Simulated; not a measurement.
# Zn6Ga3La2, RPBE: a self-consistent calculation at fixed positions

Program: an electronic-structure code (development build), plane waves with its own PAW datasets. The cell is a known structure type with other elements put in, at an estimated volume. It was generated, and needn't be a real material.

## Input

Lengths are in Å, energies in eV and positions fractional. Keys for the starting density, mixing and convergence are left out.

```yaml
crystal:
  lattice:
    - [7.677738, 0.0, 0.0]
    - [-3.838869, 6.64912, 0.0]
    - [0.0, 0.0, 4.13288]
  atoms:
    - { symbol: Zn, position: [0.188, 0.0, 0.0] }
    - { symbol: Zn, position: [0.812, 0.812, 0.0] }
    - { symbol: Zn, position: [0.0, 0.188, 0.0] }
    - { symbol: Ga, position: [0.3775, 0.0, 0.5] }
    - { symbol: Ga, position: [0.6225, 0.6225, 0.5] }
    - { symbol: Ga, position: [0.0, 0.3775, 0.5] }
    - { symbol: La, position: [0.3333, 0.6667, 0.0] }
    - { symbol: La, position: [0.6667, 0.3333, 0.0] }
    - { symbol: Zn, position: [0.7089, 0.0, 0.5] }
    - { symbol: Zn, position: [0.2911, 0.2911, 0.5] }
    - { symbol: Zn, position: [0.0, 0.7089, 0.5] }
kpoints:
  mp_grid: { grid: [3, 3, 4], shift: [0.0, 0.0, 0.0] }
magnetization:
  spin_polarized: false
scf:
  occupations: { method: fermi_dirac, width: 0.1249 }
  lower_state_search: "off"
hamiltonian:
  pseudopotentials: { kind: paw }
  xc: rpbe
basis:
  ecutwfc: 420
```

## Result

- Free energy: -43835.9558 eV per cell, -3985.0869 eV per atom (its zero depends on the PAW datasets)
- Energy extrapolated to zero smearing: -43835.8222 eV per cell
- Valence electrons: 133
- k-points at the start of the run: 12
- Spin: not polarised

Electrons near each atom are the smooth valence density's integral over a sphere (radii in Å: Zn 1.40, Ga 1.40, La 1.40). The spheres may overlap, only waves up to 11 Å⁻¹ are summed, and the values aren't ionic charges.

| Atom | Electrons |
|---|---|
| Zn 1 | 11.44 |
| Zn 2 | 11.44 |
| Zn 3 | 11.44 |
| Ga 4 | 12.27 |
| Ga 5 | 12.27 |
| Ga 6 | 12.27 |
| La 7 | 8.26 |
| La 8 | 8.26 |
| Zn 9 | 11.25 |
| Zn 10 | 11.25 |
| Zn 11 | 11.25 |

Long-wave Fourier components of the smooth valence density, as its integral over the cell times exp(-iG·r), in electrons:

| h k l | d, Å | Re | Im |
|---|---|---|---|
| 0 1 0 | 6.649 | 10.9 | 0.00 |
| 1 0 0 | 6.649 | 10.9 | 0.00 |
| 1 -1 0 | 6.649 | 10.9 | 0.00 |
| 0 0 1 | 4.133 | -19.3 | 0.00 |
| 1 1 0 | 3.839 | -15.7 | -12.4 |
| 1 -2 0 | 3.839 | -15.7 | -12.4 |
| 2 -1 0 | 3.839 | -15.7 | 12.4 |
| 0 1 1 | 3.510 | 10.9 | 0.00 |
| 0 1 -1 | 3.510 | 10.9 | 0.00 |
| 1 0 1 | 3.510 | 10.9 | 0.00 |
| 1 0 -1 | 3.510 | 10.9 | 0.00 |
| 1 -1 1 | 3.510 | 10.9 | 0.00 |
| 1 -1 -1 | 3.510 | 10.9 | 0.00 |
| 0 2 0 | 3.325 | -4.80 | 0.00 |

This state isn't known to be the ground state.
